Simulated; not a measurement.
# PbPdY, r2SCAN with spin-orbit coupling: a self-consistent calculation at fixed positions

Program: an electronic-structure code (development build), plane waves with its own PAW datasets. The cell is a known structure type with other elements put in, at an estimated volume. It was generated, and needn't be a real material.

## Input

Lengths are in Å, energies in eV and positions fractional. Keys for the starting density, mixing and convergence are left out.

```yaml
crystal:
  lattice:
    - [0.0, 3.289765, 3.289765]
    - [3.289765, 0.0, 3.289765]
    - [3.289765, 3.289765, 0.0]
  atoms:
    - { symbol: Pb, position: [0.0, 0.0, 0.0] }
    - { symbol: Pd, position: [0.25, 0.25, 0.25] }
    - { symbol: "Y", position: [0.5, 0.5, 0.5] }
kpoints:
  mp_grid: { grid: [5, 5, 5], shift: [0.0, 0.0, 0.0] }
magnetization:
  noncollinear: true
  spin_orbit: true
scf:
  occupations: { method: fermi_dirac }
hamiltonian:
  pseudopotentials: { kind: paw_fr }
  xc: r2scan
basis:
  ecutwfc: 500
```

## Result

- Free energy: -22723.4547 eV per cell, -7574.4849 eV per atom (its zero depends on the PAW datasets)
- Energy extrapolated to zero smearing: -22723.4168 eV per cell
- Valence electrons: 43
- k-points at the start of the run: 10
- Spin: spinor wavefunctions, with every site's spin moment under 0.01 μB

Electrons near each atom are the smooth valence density's integral over a sphere (radii in Å: Pb 1.40, Pd 1.40, Y 1.40). The spheres may overlap, only waves up to 11 Å⁻¹ are summed, and the values aren't ionic charges.

| Atom | Electrons |
|---|---|
| Pb 1 | 12.27 |
| Pd 2 | 17.50 |
| Y 3 | 8.88 |

Long-wave Fourier components of the smooth valence density, as the integral over the cell of the density times exp(-iG·r), in electrons:

| h k l | d, Å | Re | Im |
|---|---|---|---|
| 0 1 0 | 3.799 | 2.71 | -13.7 |
| 1 0 0 | 3.799 | 2.71 | -13.7 |
| 1 1 1 | 3.799 | 2.71 | 13.7 |
| 0 0 1 | 3.799 | 2.71 | -13.7 |
| 0 1 1 | 3.290 | 1.47 | 0.00 |
| 1 0 1 | 3.290 | 1.47 | 0.00 |
| 1 1 0 | 3.290 | 1.47 | 0.00 |
| 1 1 2 | 2.326 | 18.2 | 0.00 |
| 1 -1 0 | 2.326 | 18.2 | 0.00 |
| 0 1 -1 | 2.326 | 18.2 | 0.00 |
| 1 0 -1 | 2.326 | 18.2 | 0.00 |
| 1 2 1 | 2.326 | 18.2 | 0.00 |
| 2 1 1 | 2.326 | 18.2 | 0.00 |
| 0 1 2 | 1.984 | 1.35 | 7.22 |

This state isn't known to be the ground state.
